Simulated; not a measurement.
# CoAl, PBE: a self-consistent calculation at fixed positions

Program: an electronic-structure code (development build), plane waves with its own PAW datasets. The cell is a known structure type with other elements put in, then strained and with its atoms displaced. It was generated, and needn't be a real material.

## Input

Lengths are in Å, energies in eV and positions fractional. Keys for the starting density, mixing and convergence are left out.

```yaml
crystal:
  lattice:
    - [2.774043, 0.022689, -0.078901]
    - [0.022689, 2.705928, 0.031188]
    - [-0.078901, 0.031188, 2.910349]
  atoms:
    - { symbol: Co, position: [0.485654, 0.466701, 0.514478] }
    - { symbol: Al, position: [0.007269, 0.014614, 0.971947] }
kpoints:
  mp_grid: { grid: [6, 7, 6], shift: [0.0, 0.5, 0.5] }
magnetization:
  spin_polarized: false
scf:
  occupations: { method: fermi_dirac }
  lower_state_search: "off"
hamiltonian:
  pseudopotentials: { kind: paw }
  xc: pbe
basis:
  ecutwfc: 420
```

## Result

- Free energy: -5664.5614 eV per cell, -2832.2807 eV per atom (its zero depends on the PAW datasets)
- Energy extrapolated to zero smearing: -5664.5455 eV per cell
- Valence electrons: 20
- k-points at the start of the run: 126
- Spin: not polarised

Electrons near each atom are the smooth valence density's integral over a sphere (radii in Å: Co 1.39, Al 1.40). The spheres may overlap, only waves up to 11 Å⁻¹ are summed, and the values aren't ionic charges.

| Atom | Electrons |
|---|---|
| Co 1 | 17.27 |
| Al 2 | 2.95 |

Long-wave Fourier components of the smooth valence density, as its integral over the cell times exp(-iG·r), in electrons:

| h k l | d, Å | Re | Im |
|---|---|---|---|
| 0 0 1 | 2.906 | -11.9 | 1.26 |
| 1 0 0 | 2.771 | -11.7 | -1.12 |
| 0 1 0 | 2.705 | -11.3 | -2.55 |
| 1 0 -1 | 2.064 | 9.55 | 1.79 |
| 0 1 1 | 2.003 | 9.36 | 1.11 |
| 0 1 -1 | 1.958 | 8.78 | 2.80 |
| 1 1 0 | 1.953 | 8.77 | 2.77 |
| 1 0 1 | 1.952 | 9.17 | -0.03 |
| 1 -1 0 | 1.919 | 8.96 | -1.10 |
| 1 -1 -1 | 1.643 | -8.04 | 0.25 |
| 1 1 -1 | 1.638 | -7.42 | -2.94 |
| 1 1 1 | 1.604 | -7.67 | -1.59 |
| 1 -1 1 | 1.562 | -7.42 | 1.51 |
| 0 0 2 | 1.453 | 6.54 | -1.26 |

This state isn't known to be the ground state.
